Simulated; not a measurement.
# Si3O6, a composed functional: a self-consistent calculation at fixed positions

Program: an electronic-structure code (development build), plane waves with its own PAW datasets. The cell matches entry 1536389 of the Crystallography Open Database, at 1.025 times its volume per atom.

## Input

Lengths are in Å, energies in eV and positions fractional. Keys for the starting density, mixing and convergence are left out.

```yaml
crystal:
  lattice:
    - [4.95654308, 0.0, 0.0]
    - [-2.47877567, 4.29336851, 0.0]
    - [0.0, 0.0, 5.45159245]
  atoms:
    - { symbol: Si, position: [0.4702, 0.0, 0.3333] }
    - { symbol: Si, position: [0.0, 0.47, 0.6667] }
    - { symbol: O, position: [0.8533, 0.5861, 0.8813] }
    - { symbol: O, position: [0.2674, 0.4137, 0.7859] }
    - { symbol: O, position: [0.7338, 0.1465, 0.549] }
    - { symbol: O, position: [0.414, 0.2679, 0.2159] }
    - { symbol: O, position: [0.1477, 0.7326, 0.4532] }
    - { symbol: Si, position: [0.5306, 0.5305, 0.9999] }
    - { symbol: O, position: [0.5862, 0.8539, 0.118] }
kpoints:
  mp_grid: { grid: [4, 4, 4], shift: [0.0, 0.0, 0.0] }
magnetization:
  spin_polarized: false
scf:
  occupations: { method: methfessel_paxton, width: 0.0569 }
  lower_state_search: "off"
hamiltonian:
  pseudopotentials: { kind: paw }
  xc: { exchange: { b88: 0.8, rpbe: 0.2 }, correlation: lyp }
basis:
  ecutwfc: 420
```

## Result

- Free energy: -5346.2102 eV per cell, -594.0234 eV per atom (its zero depends on the PAW datasets)
- Energy extrapolated to zero smearing: -5346.2102 eV per cell
- Valence electrons: 48
- k-points at the start of the run: 36
- Spin: not polarised

Electrons near each atom are the smooth valence density's integral over a sphere (radii in Å: Si 1.40, O 0.95). The spheres may overlap, only waves up to 11 Å⁻¹ are summed, and the values aren't ionic charges.

| Atom | Electrons |
|---|---|
| Si 1 | 7.16 |
| Si 2 | 7.23 |
| O 3 | 5.99 |
| O 4 | 5.99 |
| O 5 | 5.99 |
| O 6 | 5.99 |
| O 7 | 5.99 |
| Si 8 | 7.20 |
| O 9 | 5.99 |

Long-wave Fourier components of the smooth valence density, as its integral over the cell times exp(-iG·r), in electrons:

| h k l | d, Å | Re | Im |
|---|---|---|---|
| 0 0 1 | 5.452 | -0.01 | 0.08 |
| 0 1 0 | 4.293 | -5.53 | -0.01 |
| 1 -1 0 | 4.293 | -5.51 | 0.07 |
| 1 0 0 | 4.293 | -5.52 | 0.00 |
| 0 1 1 | 3.373 | -3.99 | -6.82 |
| 0 1 -1 | 3.373 | -6.77 | 11.8 |
| 1 -1 1 | 3.373 | 7.92 | -0.04 |
| 1 -1 -1 | 3.373 | 13.6 | 0.05 |
| 1 0 1 | 3.373 | -6.84 | 11.9 |
| 1 0 -1 | 3.373 | -3.94 | -6.84 |
| 0 0 2 | 2.726 | 0.03 | 0.00 |
| 1 -2 0 | 2.479 | -5.26 | 9.46 |
| 1 1 0 | 2.478 | -5.19 | 9.34 |
| 2 -1 0 | 2.478 | -5.26 | -9.31 |

This state isn't known to be the ground state.
